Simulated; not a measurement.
# Cu2O4Cs4, r2SCAN +U: a self-consistent calculation at fixed positions

Program: an electronic-structure code (development build), plane waves with its own PAW datasets. The cell matches entry 1536867 of the Crystallography Open Database, at 0.970 times its volume per atom.

## Input

Lengths are in Å, energies in eV and positions fractional. Keys for the starting density, mixing and convergence are left out.

```yaml
crystal:
  lattice:
    - [0.0, 0.0, 14.41134125]
    - [3.93666489, 0.0, 0.0]
    - [0.0, 3.93666489, 0.0]
  atoms:
    - { symbol: Cu, position: [0.0, 0.0, 0.0] }
    - { symbol: Cu, position: [0.5, 0.5, 0.5] }
    - { symbol: O, position: [0.0, 0.5, 0.0] }
    - { symbol: O, position: [0.5, 0.0, 0.5] }
    - { symbol: O, position: [0.0, 0.0, 0.5] }
    - { symbol: O, position: [0.5, 0.5, 0.0] }
    - { symbol: Cs, position: [0.25, 0.5, 0.0] }
    - { symbol: Cs, position: [0.75, 0.0, 0.5] }
    - { symbol: Cs, position: [0.25, 0.0, 0.5] }
    - { symbol: Cs, position: [0.75, 0.5, 0.0] }
kpoints:
  mp_grid: { grid: [2, 5, 5], shift: [0.5, 0.5, 0.5] }
magnetization:
  spin_polarized: true
scf:
  occupations: { method: fermi_dirac, width: 0.0294 }
hamiltonian:
  pseudopotentials: { kind: paw }
  xc: r2scan
  hubbard:
    projectors: all-electron-ortho-atomic
    sites: [{ species: Cu, l: d, u_eff: 2.47 }]
basis:
  ecutwfc: 500
```

## Result

- Free energy: -38259.0182 eV per cell, -3825.9018 eV per atom (its zero depends on the PAW datasets)
- Energy extrapolated to zero smearing: -38259.0079 eV per cell
- Valence electrons: 98
- k-points at the start of the run: 6
- Spin: collinear
- Total spin moment of the cell: about -2.7 μB

Electrons near each atom are the smooth valence density's integral over a sphere (radii in Å: Cu 1.40, O 0.95, Cs 1.40). The spheres may overlap, only waves up to 11 Å⁻¹ are summed, and the values aren't ionic charges. The spin moments are the program's own, from other spheres that don't overlap.

| Atom | Electrons | Spin moment, μB |
|---|---|---|
| Cu 1 | 18.86 | -0.26 |
| Cu 2 | 18.86 | -0.26 |
| O 3 | 5.46 | -0.49 |
| O 4 | 5.46 | -0.49 |
| O 5 | 5.46 | -0.49 |
| O 6 | 5.46 | -0.49 |
| Cs 7 | 7.07 | -0.01 |
| Cs 8 | 7.07 | -0.01 |
| Cs 9 | 7.07 | -0.01 |
| Cs 10 | 7.07 | -0.01 |

Long-wave Fourier components of the smooth valence density, as its integral over the cell times exp(-iG·r), in electrons:

| h k l | d, Å | Re | Im |
|---|---|---|---|
| 2 0 0 | 7.206 | 30.5 | 0.00 |
| 1 0 1 | 3.797 | 31.4 | 0.00 |
| 1 0 -1 | 3.797 | 31.4 | 0.00 |
| 1 1 0 | 3.797 | 31.4 | 0.00 |
| 1 -1 0 | 3.797 | 31.4 | 0.00 |
| 4 0 0 | 3.603 | 67.8 | 0.00 |
| 3 0 1 | 3.045 | 29.0 | 0.00 |
| 3 0 -1 | 3.045 | 29.0 | 0.00 |
| 3 1 0 | 3.045 | 29.0 | 0.00 |
| 3 -1 0 | 3.045 | 29.0 | 0.00 |
| 0 1 1 | 2.784 | 1.41 | 0.00 |
| 0 1 -1 | 2.784 | 1.41 | 0.00 |
| 2 1 1 | 2.597 | 19.1 | 0.00 |
| 2 1 -1 | 2.597 | 19.1 | 0.00 |

This state isn't known to be the ground state.
